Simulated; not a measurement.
# Al2HgSe4, a composed functional: a self-consistent calculation at fixed positions

Program: an electronic-structure code (development build), plane waves with its own PAW datasets. The cell matches entry 1537368 of the Crystallography Open Database, at 0.975 times its volume per atom.

## Input

Lengths are in Å, energies in eV and positions fractional. Keys for the starting density, mixing and convergence are left out.

```yaml
crystal:
  lattice:
    - [0.0, 5.660783, 0.0]
    - [5.660783, 0.0, 0.0]
    - [2.830391, 2.830391, -5.325579]
  atoms:
    - { symbol: Al, position: [0.75, 0.25, 0.5] }
    - { symbol: Hg, position: [0.0, 0.0, 0.0] }
    - { symbol: Se, position: [0.403, 0.413, 0.724] }
    - { symbol: Se, position: [0.587, 0.127, 0.276] }
    - { symbol: Se, position: [0.873, 0.863, 0.724] }
    - { symbol: Se, position: [0.137, 0.597, 0.276] }
    - { symbol: Al, position: [0.5, 0.5, 0.0] }
kpoints:
  mp_grid: { grid: [4, 4, 4], shift: [0.0, 0.0, 0.0] }
magnetization:
  spin_polarized: false
scf:
  occupations: { method: methfessel_paxton, width: 0.1838 }
  lower_state_search: "off"
hamiltonian:
  pseudopotentials: { kind: paw }
  xc: { exchange: { rpw86: 0.46, rpbe: 0.54 }, correlation: pbesol }
basis:
  ecutwfc: 420
```

## Result

- Free energy: -36948.2693 eV per cell, -5278.3242 eV per atom (its zero depends on the PAW datasets)
- Energy extrapolated to zero smearing: -36948.2693 eV per cell
- Valence electrons: 90
- k-points at the start of the run: 14
- Spin: not polarised

Electrons near each atom are the smooth valence density's integral over a sphere (radii in Å: Al 1.40, Hg 1.40, Se 1.40). The spheres may overlap, only waves up to 11 Å⁻¹ are summed, and the values aren't ionic charges.

| Atom | Electrons |
|---|---|
| Al 1 | 2.35 |
| Hg 2 | 18.68 |
| Se 3 | 15.19 |
| Se 4 | 15.19 |
| Se 5 | 15.19 |
| Se 6 | 15.19 |
| Al 7 | 2.43 |

Long-wave Fourier components of the smooth valence density, as its integral over the cell times exp(-iG·r), in electrons:

| h k l | d, Å | Re | Im |
|---|---|---|---|
| 0 0 1 | 5.326 | 7.81 | 0.00 |
| 0 1 1 | 4.999 | 10.5 | 0.22 |
| 1 0 1 | 4.999 | 10.5 | -0.22 |
| 0 1 0 | 4.999 | 10.5 | -0.22 |
| 1 0 0 | 4.999 | 10.5 | 0.22 |
| 1 1 1 | 4.003 | 15.7 | 0.00 |
| 1 -1 0 | 4.003 | 15.7 | 0.00 |
| 1 1 0 | 3.200 | 14.3 | 44.2 |
| 1 -1 1 | 3.200 | 14.3 | 44.2 |
| 1 -1 -1 | 3.200 | 14.3 | -44.2 |
| 1 1 2 | 3.200 | 14.3 | -44.2 |
| 0 1 2 | 3.008 | 16.8 | -1.05 |
| 0 1 -1 | 3.008 | 16.8 | 1.05 |
| 1 0 2 | 3.008 | 16.8 | 1.05 |

This state isn't known to be the ground state.
